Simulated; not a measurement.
# S4Li2Nb2, PBE: a self-consistent calculation at fixed positions

Program: an electronic-structure code (development build), plane waves with its own PAW datasets. The cell matches entry 1538423 of the Crystallography Open Database, at 1.012 times its volume per atom.

## Input

Lengths are in Å, energies in eV and positions fractional. Keys for the starting density, mixing and convergence are left out.

```yaml
crystal:
  lattice:
    - [1.671959, 2.895918, 0.0]
    - [-1.671959, 2.895918, 0.0]
    - [0.0, 0.0, 12.950029]
  atoms:
    - { symbol: S, position: [0.3333, 0.3334, 0.128] }
    - { symbol: S, position: [0.6666, 0.6667, 0.628] }
    - { symbol: S, position: [0.3333, 0.3334, 0.372] }
    - { symbol: S, position: [0.6667, 0.6667, 0.872] }
    - { symbol: Li, position: [0.0, 0.0, 0.0] }
    - { symbol: Li, position: [0.0, 0.0, 0.5] }
    - { symbol: Nb, position: [0.0, 0.0, 0.25] }
    - { symbol: Nb, position: [0.0, 0.0, 0.75] }
kpoints:
  mp_grid: { grid: [6, 6, 2], shift: [0.0, 0.0, 0.0] }
magnetization:
  spin_polarized: false
scf:
  occupations: { method: fermi_dirac }
  lower_state_search: "off"
hamiltonian:
  pseudopotentials: { kind: paw }
  xc: pbe
basis:
  ecutwfc: 420
```

## Result

- Free energy: -13132.9019 eV per cell, -1641.6127 eV per atom (its zero depends on the PAW datasets)
- Energy extrapolated to zero smearing: -13132.9007 eV per cell
- Valence electrons: 56
- k-points at the start of the run: 26
- Spin: not polarised

Electrons near each atom are the smooth valence density's integral over a sphere (radii in Å: S 1.32, Li 1.40, Nb 1.40). The spheres may overlap, only waves up to 11 Å⁻¹ are summed, and the values aren't ionic charges.

| Atom | Electrons |
|---|---|
| S 1 | 5.55 |
| S 2 | 5.55 |
| S 3 | 5.55 |
| S 4 | 5.55 |
| Li 5 | 2.86 |
| Li 6 | 2.86 |
| Nb 7 | 11.48 |
| Nb 8 | 11.48 |

Long-wave Fourier components of the smooth valence density, as its integral over the cell times exp(-iG·r), in electrons:

| h k l | d, Å | Re | Im |
|---|---|---|---|
| 0 0 2 | 6.475 | -17.8 | 0.00 |
| 0 0 4 | 3.237 | 6.58 | 0.00 |
| 1 0 0 | 2.896 | 11.7 | 0.00 |
| 1 1 0 | 2.896 | 11.7 | 0.00 |
| 0 1 0 | 2.896 | 11.7 | 0.00 |
| 1 0 1 | 2.826 | -5.87 | 0.00 |
| 1 0 -1 | 2.826 | 5.87 | 0.00 |
| 1 1 1 | 2.826 | 5.87 | 0.00 |
| 1 1 -1 | 2.826 | -5.87 | 0.00 |
| 0 1 1 | 2.826 | -5.87 | 0.00 |
| 0 1 -1 | 2.826 | 5.87 | 0.00 |
| 1 0 2 | 2.644 | -7.96 | 0.00 |
| 1 0 -2 | 2.644 | -7.95 | 0.00 |
| 1 1 2 | 2.644 | -7.96 | 0.00 |

This state isn't known to be the ground state.
